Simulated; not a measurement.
# MgCNi3Ca2F4, PBE +U: a self-consistent calculation at fixed positions

Program: an electronic-structure code (development build), plane waves with its own PAW datasets. The cell is a stack of two films. It was generated, and needn't be a real material.

## Input

Lengths are in Å, energies in eV and positions fractional. Keys for the starting density, mixing and convergence are left out.

```yaml
crystal:
  lattice:
    - [3.840844, 0.02726, 0.083922]
    - [0.02726, 3.706284, -0.049335]
    - [0.222251, -0.130654, 10.21434]
  atoms:
    - { symbol: Mg, position: [0.655461, 0.367263, 0.282301], spin: 0.0 }
    - { symbol: C, position: [0.186346, 0.888521, 0.094017], spin: 0.0 }
    - { symbol: Ni, position: [0.69396, 0.867018, 0.087904], spin: 2.0 }
    - { symbol: Ni, position: [0.192887, 0.402633, 0.096057], spin: 2.0 }
    - { symbol: Ni, position: [0.172275, 0.888652, 0.26478], spin: 2.0 }
    - { symbol: Ca, position: [0.308296, 0.064367, 0.604972], spin: 0.0 }
    - { symbol: Ca, position: [0.790279, 0.567714, 0.871484], spin: 0.0 }
    - { symbol: F, position: [0.799365, 0.069181, 0.472748], spin: 0.0 }
    - { symbol: F, position: [0.279578, 0.571832, 0.74389], spin: 0.0 }
    - { symbol: F, position: [0.302802, 0.56846, 0.470091], spin: 0.0 }
    - { symbol: F, position: [0.814299, 0.080707, 0.737252], spin: 0.0 }
kpoints:
  mp_grid: { grid: [5, 5, 2], shift: [0.0, 0.5, 0.0] }
magnetization:
  spin_polarized: true
scf:
  occupations: { method: fermi_dirac }
hamiltonian:
  pseudopotentials: { kind: paw }
  xc: pbe
  hubbard:
    projectors: all-electron-ortho-atomic
    sites: [{ species: Ni, l: d, u_eff: 5.94 }]
basis:
  ecutwfc: 420
```

## Result

- Free energy: -26562.5870 eV per cell, -2414.7806 eV per atom (its zero depends on the PAW datasets)
- Energy extrapolated to zero smearing: -26562.5764 eV per cell
- Valence electrons: 116
- k-points at the start of the run: 26
- Spin: collinear
- Total spin moment of the cell: about 0.0 μB

Electrons near each atom are the smooth valence density's integral over a sphere (radii in Å: Mg 1.40, C 1.06, Ni 1.38, Ca 1.40, F 0.96). The spheres may overlap, only waves up to 11 Å⁻¹ are summed, and the values aren't ionic charges. The spin moments are the program's own, from other spheres that don't overlap.

| Atom | Electrons | Spin moment, μB |
|---|---|---|
| Mg 1 | 9.00 | 0.00 |
| C 2 | 4.20 | 0.07 |
| Ni 3 | 18.23 | 0.51 |
| Ni 4 | 18.44 | 0.35 |
| Ni 5 | 17.95 | -0.80 |
| Ca 6 | 8.58 | 0.00 |
| Ca 7 | 8.61 | -0.01 |
| F 8 | 6.69 | -0.01 |
| F 9 | 6.75 | 0.00 |
| F 10 | 6.70 | -0.01 |
| F 11 | 6.75 | 0.00 |

Long-wave Fourier components of the smooth valence density, as its integral over the cell times exp(-iG·r), in electrons:

| h k l | d, Å | Re | Im |
|---|---|---|---|
| 0 0 1 | 10.204 | 13.7 | -24.3 |
| 0 0 2 | 5.102 | -8.37 | -23.3 |
| 1 0 0 | 3.838 | 4.29 | -9.47 |
| 0 1 0 | 3.705 | 5.95 | 7.90 |
| 1 0 1 | 3.645 | -5.22 | 4.61 |
| 1 0 -1 | 3.541 | 13.0 | 9.41 |
| 0 1 -1 | 3.513 | -14.3 | 14.2 |
| 0 1 1 | 3.453 | -2.95 | 1.72 |
| 0 0 3 | 3.401 | -7.34 | -18.7 |
| 1 0 2 | 3.134 | -17.6 | 7.44 |
| 0 1 -2 | 3.037 | -2.06 | 8.25 |
| 1 0 -2 | 3.004 | 8.16 | 4.32 |
| 0 1 2 | 2.961 | -4.54 | -11.8 |
| 1 1 0 | 2.686 | 5.07 | 12.7 |

This state isn't known to be the ground state.
